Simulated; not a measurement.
# ThGe2Pd2, a composed functional: a self-consistent calculation at fixed positions

Program: an electronic-structure code (development build), plane waves with its own PAW datasets. The cell is a known structure type with other elements put in, at an estimated volume. It was generated, and needn't be a real material.

## Input

Lengths are in Å, energies in eV and positions fractional. Keys for the starting density, mixing and convergence are left out.

```yaml
crystal:
  lattice:
    - [0.0, 4.475626, 0.0]
    - [4.475626, 0.0, 0.0]
    - [2.237813, 2.237813, -5.224054]
  atoms:
    - { symbol: Th, position: [0.0, 0.0, 0.0] }
    - { symbol: Ge, position: [0.375, 0.375, 0.25] }
    - { symbol: Ge, position: [0.625, 0.625, 0.75] }
    - { symbol: Pd, position: [0.75, 0.25, 0.5] }
    - { symbol: Pd, position: [0.25, 0.75, 0.5] }
kpoints:
  mp_grid: { grid: [3, 3, 2], shift: [0, 0, 0] }
magnetization:
  spin_polarized: false
scf:
  occupations: { method: gaussian, width: 0.0225 }
hamiltonian:
  pseudopotentials: { kind: paw }
  xc: { preset: r2scan0, exx: 0.324 }
basis:
  ecutwfc: 500
```

## Result

The hybrid ran on the mesh above. Its free energy and density were then corrected to a 5×5×4 mesh, by adding the change that an r2SCAN run showed between the two meshes.

- Free energy: -35816.6535 eV per cell, -7163.3307 eV per atom (its zero depends on the PAW datasets)
- Valence electrons: 76
- k-points at the start of the run: 8
- Spin: not polarised

Electrons near each atom are the smooth valence density's integral over a sphere (radii in Å: Th 1.40, Ge 1.40, Pd 1.40). The spheres may overlap, only waves up to 11 Å⁻¹ are summed, and the values aren't ionic charges.

| Atom | Electrons |
|---|---|
| Th 1 | 8.18 |
| Ge 2 | 12.98 |
| Ge 3 | 12.98 |
| Pd 4 | 17.47 |
| Pd 5 | 17.47 |

Long-wave Fourier components of the smooth valence density, as its integral over the cell times exp(-iG·r), in electrons:

| h k l | d, Å | Re | Im |
|---|---|---|---|
| 0 0 1 | 5.224 | -23.2 | 0.00 |
| 0 1 0 | 4.114 | -9.82 | 0.00 |
| 0 1 1 | 4.114 | -9.83 | 0.00 |
| 1 0 0 | 4.114 | -9.82 | 0.00 |
| 1 0 1 | 4.114 | -9.83 | 0.00 |
| 1 1 1 | 3.165 | -0.56 | 0.00 |
| 1 -1 0 | 3.165 | -0.56 | 0.00 |
| 0 1 2 | 2.749 | 15.9 | 0.00 |
| 0 1 -1 | 2.749 | 15.9 | 0.00 |
| 1 0 2 | 2.749 | 15.9 | 0.00 |
| 1 0 -1 | 2.749 | 15.9 | 0.00 |
| 1 1 0 | 2.707 | 24.3 | 0.00 |
| 1 1 2 | 2.707 | 24.3 | 0.00 |
| 1 -1 1 | 2.707 | 24.3 | 0.00 |

This state isn't known to be the ground state.
